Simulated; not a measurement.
# Sm2O2, PBE +U: a self-consistent calculation at fixed positions

Program: an electronic-structure code (development build), plane waves with its own PAW datasets. The cell is a known structure type with other elements put in, at an estimated volume. It was generated, and needn't be a real material.

## Input

Lengths are in Å, energies in eV and positions fractional. Keys for the starting density, mixing and convergence are left out.

```yaml
crystal:
  lattice:
    - [5.11361214, 2.55680607, 2.55680607]
    - [2.55680607, 5.11361214, 2.55680607]
    - [2.55680607, 2.55680607, 5.11361214]
  symmetry: { detect: false, time_reversal: true }
  atoms:
    - { symbol: Sm, position: [0.0, 0.0, 0.0], spin: 6.0 }
    - { symbol: Sm, position: [0.5, 0.5, 0.5], spin: 6.0 }
    - { symbol: O, position: [0.25, 0.25, 0.25] }
    - { symbol: O, position: [0.75, 0.75, 0.75] }
kpoints:
  mp_grid: { grid: [6, 6, 6], shift: [0.0, 0.0, 0.0] }
magnetization:
  spin_polarized: true
scf:
  occupations: { method: fermi_dirac }
hamiltonian:
  pseudopotentials: { kind: paw }
  xc: pbe
  hubbard:
    projectors: all-electron-ortho-atomic
    sites: [{ species: Sm, l: f, u_eff: 5.3 }]
basis:
  ecutwfc: 420
```

## Result

- Free energy: -17628.6751 eV per cell, -4407.1688 eV per atom (its zero depends on the PAW datasets)
- Energy extrapolated to zero smearing: -17628.6615 eV per cell
- Valence electrons: 44
- k-points at the start of the run: 112
- Spin: collinear
- Total spin moment of the cell: about 12.0 μB

Electrons near each atom are the smooth valence density's integral over a sphere (radii in Å: Sm 1.40, O 0.95). The spheres may overlap, only waves up to 11 Å⁻¹ are summed, and the values aren't ionic charges. The spin moments are the program's own, from other spheres that don't overlap.

| Atom | Electrons | Spin moment, μB |
|---|---|---|
| Sm 1 | 13.91 | 5.71 |
| Sm 2 | 13.91 | 5.71 |
| O 3 | 5.63 | -0.08 |
| O 4 | 5.63 | -0.08 |

Long-wave Fourier components of the smooth valence density, as its integral over the cell times exp(-iG·r), in electrons:

| h k l | d, Å | Re | Im |
|---|---|---|---|
| 0 1 1 | 2.952 | 8.50 | 0.00 |
| 1 0 1 | 2.952 | 8.50 | 0.00 |
| 1 1 0 | 2.952 | 8.49 | 0.00 |
| 2 2 2 | 2.952 | 8.49 | 0.00 |
| 1 1 2 | 2.557 | 23.2 | 0.00 |
| 1 2 1 | 2.557 | 23.2 | 0.00 |
| 2 1 1 | 2.557 | 23.2 | 0.00 |
| 1 2 2 | 2.346 | 0.02 | 0.00 |
| 2 2 1 | 2.346 | 0.02 | 0.00 |
| 2 1 2 | 2.346 | 0.02 | 0.00 |
| 3 3 3 | 1.968 | -0.04 | 0.00 |
| 0 1 -1 | 1.808 | 13.7 | 0.00 |
| 1 0 -1 | 1.808 | 13.7 | 0.00 |
| 1 -1 0 | 1.808 | 13.7 | 0.00 |

This state isn't known to be the ground state. An open f shell has many self-consistent states, and a run often ends in a higher one.
